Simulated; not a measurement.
# As2, PBE: a self-consistent calculation at fixed positions

Program: an electronic-structure code (development build), plane waves with its own PAW datasets. The system is an isolated atom, molecule or cluster in a periodic box.

## Input

Lengths are in Å, energies in eV and positions fractional. Keys for the starting density, mixing and convergence are left out.

```yaml
crystal:
  lattice:
    - [8.463059, 0.0, 0.0]
    - [0.0, 11.20174, 0.0]
    - [0.0, 0.0, 10.315034]
  atoms:
    - { symbol: As, position: [0.55218, 0.643449, 0.883307] }
    - { symbol: As, position: [0.704497, 0.441745, 0.951068] }
kpoints:
  mp_grid: { grid: [1, 1, 1], shift: [0.0, 0.0, 0.0] }
magnetization:
  spin_polarized: false
scf:
  occupations: { method: fermi_dirac }
  lower_state_search: "off"
hamiltonian:
  pseudopotentials: { kind: paw }
  xc: pbe
basis:
  ecutwfc: 420
```

## Result

- Free energy: -9708.4827 eV per cell, -4854.2414 eV per atom (its zero depends on the PAW datasets)
- Energy extrapolated to zero smearing: -9708.4793 eV per cell
- Valence electrons: 30
- k-points at the start of the run: 1
- Spin: not polarised

Electrons near each atom are the smooth valence density's integral over a sphere (radii in Å: As 1.40). The spheres may overlap, only waves up to 11 Å⁻¹ are summed, and the values aren't ionic charges.

| Atom | Electrons |
|---|---|
| As 1 | 13.50 |
| As 2 | 13.50 |

Long-wave Fourier components of the smooth valence density, as its integral over the cell times exp(-iG·r), in electrons:

| h k l | d, Å | Re | Im |
|---|---|---|---|
| 0 1 0 | 11.202 | -22.5 | 6.18 |
| 0 0 1 | 10.315 | 24.4 | 14.0 |
| 1 0 0 | 8.463 | -17.3 | 18.0 |
| 0 1 1 | 7.588 | -24.5 | -6.33 |
| 0 1 -1 | 7.588 | -13.0 | 13.1 |
| 1 1 0 | 6.753 | 12.8 | -23.6 |
| 1 -1 0 | 6.753 | 10.5 | -6.26 |
| 1 0 1 | 6.543 | -20.0 | 5.89 |
| 1 0 -1 | 6.543 | -6.30 | 25.3 |
| 1 1 1 | 5.650 | 22.2 | -13.7 |
| 1 1 -1 | 5.650 | -0.57 | -24.4 |
| 1 -1 1 | 5.650 | 6.57 | -0.12 |
| 1 -1 -1 | 5.650 | 8.00 | -14.2 |
| 0 2 0 | 5.601 | 6.86 | -4.07 |

This state isn't known to be the ground state.
